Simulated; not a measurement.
# Se4Sn2Tl2, PBE: a self-consistent calculation at fixed positions

Program: an electronic-structure code (development build), plane waves with its own PAW datasets. The cell is a known structure type with other elements put in, then strained and with its atoms displaced. It was generated, and needn't be a real material.

## Input

Lengths are in Å, energies in eV and positions fractional. Keys for the starting density, mixing and convergence are left out.

```yaml
crystal:
  lattice:
    - [4.16347, -0.014454, 0.038887]
    - [-0.015561, 4.483074, 0.00049]
    - [0.111638, 0.001308, 11.716958]
  atoms:
    - { symbol: Se, position: [0.967139, 0.504904, 0.263214] }
    - { symbol: Se, position: [0.504251, 0.500375, 0.769756] }
    - { symbol: Se, position: [0.979437, 0.503179, 0.736993] }
    - { symbol: Se, position: [0.502109, 0.467562, 0.234576] }
    - { symbol: Sn, position: [0.987979, 0.978413, 0.997357] }
    - { symbol: Sn, position: [0.464159, 0.030192, 0.503122] }
    - { symbol: Tl, position: [0.542616, 0.469902, 0.002722] }
    - { symbol: Tl, position: [0.01799, 0.484436, 0.501577] }
kpoints:
  mp_grid: { grid: [4, 4, 2], shift: [0.0, 0.0, 0.5] }
magnetization:
  spin_polarized: false
scf:
  occupations: { method: fermi_dirac }
  lower_state_search: "off"
hamiltonian:
  pseudopotentials: { kind: paw }
  xc: pbe
basis:
  ecutwfc: 420
```

## Result

- Free energy: -56805.1272 eV per cell, -7100.6409 eV per atom (its zero depends on the PAW datasets)
- Energy extrapolated to zero smearing: -56805.0369 eV per cell
- Valence electrons: 118
- k-points at the start of the run: 16
- Spin: not polarised

Electrons near each atom are the smooth valence density's integral over a sphere (radii in Å: Se 1.40, Sn 1.40, Tl 1.40). The spheres may overlap, only waves up to 11 Å⁻¹ are summed, and the values aren't ionic charges.

| Atom | Electrons |
|---|---|
| Se 1 | 15.68 |
| Se 2 | 15.66 |
| Se 3 | 15.65 |
| Se 4 | 15.70 |
| Sn 5 | 12.10 |
| Sn 6 | 12.12 |
| Tl 7 | 11.41 |
| Tl 8 | 11.41 |

Long-wave Fourier components of the smooth valence density, as its integral over the cell times exp(-iG·r), in electrons:

| h k l | d, Å | Re | Im |
|---|---|---|---|
| 0 0 1 | 11.715 | 0.87 | 0.35 |
| 0 0 2 | 5.858 | -10.7 | 0.14 |
| 0 1 0 | 4.483 | -50.4 | -5.24 |
| 0 1 1 | 4.187 | -2.97 | 2.36 |
| 0 1 -1 | 4.186 | 1.99 | 1.96 |
| 1 0 0 | 4.163 | 0.12 | 4.63 |
| 1 0 1 | 3.946 | -1.79 | 6.33 |
| 0 0 3 | 3.905 | -2.00 | 1.20 |
| 1 0 -1 | 3.899 | -3.47 | 5.49 |
| 0 1 2 | 3.561 | 48.1 | -1.39 |
| 0 1 -2 | 3.559 | 49.4 | -0.73 |
| 1 0 2 | 3.424 | 0.26 | -4.31 |
| 1 0 -2 | 3.363 | 0.74 | -4.52 |
| 1 -1 0 | 3.061 | 0.28 | -12.4 |

This state isn't known to be the ground state.
